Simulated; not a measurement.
# ClK, a composed functional: a self-consistent calculation at fixed positions

Program: an electronic-structure code (development build), plane waves with its own PAW datasets. The system is an isolated atom, molecule or cluster in a periodic box.

## Input

Lengths are in Å, energies in eV and positions fractional. Keys for the starting density, mixing and convergence are left out.

```yaml
crystal:
  lattice:
    - [12.41637, 0.0, 0.0]
    - [0.0, 10.307372, 0.0]
    - [0.0, 0.0, 14.124562]
  atoms:
    - { symbol: Cl, position: [0.780224, 0.681612, 0.804186] }
    - { symbol: K, position: [0.890614, 0.598259, 0.062708] }
kpoints:
  mp_grid: { grid: [1, 1, 1], shift: [0.0, 0.0, 0.0] }
magnetization:
  spin_polarized: false
scf:
  occupations: { method: fermi_dirac }
  lower_state_search: "off"
hamiltonian:
  pseudopotentials: { kind: paw }
  xc: { exchange: r2scan, correlation: pbe }
basis:
  ecutwfc: 500
```

## Result

- Free energy: -2627.3635 eV per cell, -1313.6817 eV per atom (its zero depends on the PAW datasets)
- Energy extrapolated to zero smearing: -2627.3635 eV per cell
- Valence electrons: 16
- k-points at the start of the run: 1
- Spin: not polarised

Electrons near each atom are the smooth valence density's integral over a sphere (radii in Å: Cl 1.28, K 1.40). The spheres may overlap, only waves up to 11 Å⁻¹ are summed, and the values aren't ionic charges.

| Atom | Electrons |
|---|---|
| Cl 1 | 6.17 |
| K 2 | 7.76 |

Long-wave Fourier components of the smooth valence density, as its integral over the cell times exp(-iG·r), in electrons:

| h k l | d, Å | Re | Im |
|---|---|---|---|
| 0 0 1 | 14.125 | 9.90 | 4.14 |
| 1 0 0 | 12.416 | 7.51 | 12.4 |
| 0 1 0 | 10.307 | -9.40 | 11.2 |
| 1 0 1 | 9.325 | 1.14 | 5.97 |
| 1 0 -1 | 9.325 | 10.8 | 7.90 |
| 0 1 1 | 8.326 | -11.1 | 5.84 |
| 0 1 -1 | 8.326 | -2.37 | 6.67 |
| 1 1 0 | 7.931 | -14.3 | -2.18 |
| 1 -1 0 | 7.931 | 3.69 | -11.4 |
| 0 0 2 | 7.062 | 0.04 | -0.89 |
| 1 1 1 | 6.915 | -7.74 | -4.33 |
| 1 1 -1 | 6.915 | -10.3 | 2.30 |
| 1 -1 1 | 6.915 | 1.05 | -2.05 |
| 1 -1 -1 | 6.915 | -0.89 | -13.8 |

This state isn't known to be the ground state.
